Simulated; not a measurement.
# Mn2Os4O8, a composed functional: a self-consistent calculation at fixed positions

Program: an electronic-structure code (development build), plane waves with its own PAW datasets. The cell is a slab in vacuum. It was generated, and needn't be a real material.

## Input

Lengths are in Å, energies in eV and positions fractional. Keys for the starting density, mixing and convergence are left out.

```yaml
crystal:
  lattice:
    - [6.082403, 0.0, 0.0]
    - [-0.210859, -6.100006, 0.0]
    - [0.0, 0.0, 16.644]
  atoms:
    - { symbol: Mn, position: [0.295222, 0.69474, 0.163126] }
    - { symbol: Mn, position: [0.32183, 0.183984, 0.03499] }
    - { symbol: Os, position: [0.048895, 0.191765, 0.226082] }
    - { symbol: Os, position: [0.809512, 0.940678, 0.094557] }
    - { symbol: Os, position: [0.809982, 0.447559, 0.094831] }
    - { symbol: Os, position: [0.54905, 0.189576, 0.220714] }
    - { symbol: O, position: [0.555823, 0.196766, 0.099176] }
    - { symbol: O, position: [0.323385, 0.933096, 0.219638] }
    - { symbol: O, position: [0.809582, 0.953782, 0.222216] }
    - { symbol: O, position: [0.558068, 0.686548, 0.09499] }
    - { symbol: O, position: [0.807373, 0.43951, 0.223404] }
    - { symbol: O, position: [0.07481, 0.692001, 0.096085] }
    - { symbol: O, position: [0.059795, 0.188661, 0.100471] }
    - { symbol: O, position: [0.314614, 0.426678, 0.226609] }
kpoints:
  mp_grid: { grid: [3, 3, 1], shift: [0.0, 0.5, 0.0] }
magnetization:
  spin_polarized: false
scf:
  occupations: { method: fermi_dirac }
  lower_state_search: "off"
hamiltonian:
  pseudopotentials: { kind: paw }
  xc: { exchange: r2scan, correlation: pbesol }
basis:
  ecutwfc: 500
```

## Result

- Free energy: -57993.9629 eV per cell, -4142.4259 eV per atom (its zero depends on the PAW datasets)
- Energy extrapolated to zero smearing: -57993.7186 eV per cell
- Valence electrons: 142
- k-points at the start of the run: 5
- Spin: not polarised

Electrons near each atom are the smooth valence density's integral over a sphere (radii in Å: Mn 1.40, Os 1.40, O 0.95). The spheres may overlap, only waves up to 11 Å⁻¹ are summed, and the values aren't ionic charges.

| Atom | Electrons |
|---|---|
| Mn 1 | 15.66 |
| Mn 2 | 14.66 |
| Os 3 | 14.72 |
| Os 4 | 14.63 |
| Os 5 | 14.63 |
| Os 6 | 14.83 |
| O 7 | 5.80 |
| O 8 | 5.74 |
| O 9 | 5.64 |
| O 10 | 5.64 |
| O 11 | 5.59 |
| O 12 | 5.71 |
| O 13 | 5.73 |
| O 14 | 5.68 |

Long-wave Fourier components of the smooth valence density, as its integral over the cell times exp(-iG·r), in electrons:

| h k l | d, Å | Re | Im |
|---|---|---|---|
| 0 0 1 | 16.644 | 76.6 | -101 |
| 0 0 2 | 8.322 | -24.7 | -84.9 |
| 0 1 0 | 6.100 | 10.5 | -24.9 |
| 1 0 0 | 6.079 | -0.58 | 0.15 |
| 0 1 1 | 5.728 | -12.7 | -15.8 |
| 0 1 -1 | 5.728 | 21.4 | -2.03 |
| 1 0 1 | 5.710 | 0.15 | 1.74 |
| 1 0 -1 | 5.710 | -0.66 | 2.49 |
| 0 0 3 | 5.548 | -37.7 | -13.6 |
| 0 1 2 | 4.920 | -4.37 | 5.81 |
| 0 1 -2 | 4.920 | -0.38 | 9.13 |
| 1 0 2 | 4.909 | 6.01 | 1.74 |
| 1 0 -2 | 4.909 | -5.71 | 5.47 |
| 1 -1 0 | 4.382 | -1.90 | -1.95 |

This state isn't known to be the ground state.
